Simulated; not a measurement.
# FeRbS2Br8, r2SCAN: a self-consistent calculation at fixed positions

Program: an electronic-structure code (development build), plane waves with its own PAW datasets. The cell is a known structure type with other elements put in, then strained and with its atoms displaced. It was generated, and needn't be a real material.

## Input

Lengths are in Å, energies in eV and positions fractional. Keys for the starting density, mixing and convergence are left out.

```yaml
crystal:
  lattice:
    - [5.414429, 3.324427, -0.157512]
    - [5.462538, -3.400534, 0.033192]
    - [1.017424, 0.284167, -9.745272]
  atoms:
    - { symbol: Fe, position: [0.006918, 0.978043, 0.987123] }
    - { symbol: Rb, position: [0.000522, 0.008815, 0.488103] }
    - { symbol: S, position: [0.364657, 0.372552, 0.804013] }
    - { symbol: S, position: [0.61002, 0.63824, 0.196296] }
    - { symbol: Br, position: [0.244623, 0.235698, 0.934919] }
    - { symbol: Br, position: [0.772389, 0.776129, 0.064329] }
    - { symbol: Br, position: [0.302929, 0.307294, 0.627337] }
    - { symbol: Br, position: [0.667645, 0.69212, 0.372924] }
    - { symbol: Br, position: [0.721595, 0.227377, 0.814181] }
    - { symbol: Br, position: [0.753679, 0.288364, 0.176724] }
    - { symbol: Br, position: [0.272332, 0.759208, 0.174823] }
    - { symbol: Br, position: [0.242443, 0.697145, 0.822315] }
kpoints:
  mp_grid: { grid: [3, 3, 2], shift: [0.0, 0.0, 0.5] }
magnetization:
  spin_polarized: false
scf:
  occupations: { method: fermi_dirac }
  lower_state_search: "off"
hamiltonian:
  pseudopotentials: { kind: paw }
  xc: r2scan
basis:
  ecutwfc: 500
```

## Result

- Free energy: -31900.3299 eV per cell, -2658.3608 eV per atom (its zero depends on the PAW datasets)
- Energy extrapolated to zero smearing: -31900.2431 eV per cell
- Valence electrons: 93
- k-points at the start of the run: 9
- Spin: not polarised

Electrons near each atom are the smooth valence density's integral over a sphere (radii in Å: Fe 1.40, Rb 1.40, S 1.32, Br 1.40). The spheres may overlap, only waves up to 11 Å⁻¹ are summed, and the values aren't ionic charges.

| Atom | Electrons |
|---|---|
| Fe 1 | 15.74 |
| Rb 2 | 7.44 |
| S 3 | 7.37 |
| S 4 | 6.99 |
| Br 5 | 6.79 |
| Br 6 | 6.62 |
| Br 7 | 6.55 |
| Br 8 | 6.59 |
| Br 9 | 6.48 |
| Br 10 | 6.47 |
| Br 11 | 6.56 |
| Br 12 | 6.74 |

Long-wave Fourier components of the smooth valence density, as its integral over the cell times exp(-iG·r), in electrons:

| h k l | d, Å | Re | Im |
|---|---|---|---|
| 0 0 1 | 9.721 | 25.0 | 0.86 |
| 0 1 0 | 5.757 | 10.5 | 1.62 |
| 1 0 0 | 5.652 | 9.82 | -1.47 |
| 1 1 0 | 5.402 | 23.2 | 2.42 |
| 1 0 1 | 5.137 | 25.2 | 0.75 |
| 0 1 1 | 4.979 | 25.3 | 2.96 |
| 1 1 1 | 4.973 | -5.76 | 2.96 |
| 0 1 -1 | 4.928 | -8.45 | 2.31 |
| 0 0 2 | 4.860 | 7.44 | 2.69 |
| 1 0 -1 | 4.668 | -6.75 | -2.05 |
| 1 1 -1 | 4.505 | 27.9 | 3.62 |
| 1 0 2 | 3.903 | 25.1 | 1.50 |
| 1 1 2 | 3.841 | 2.11 | 3.29 |
| 0 1 2 | 3.735 | 23.9 | 4.35 |

This state isn't known to be the ground state.
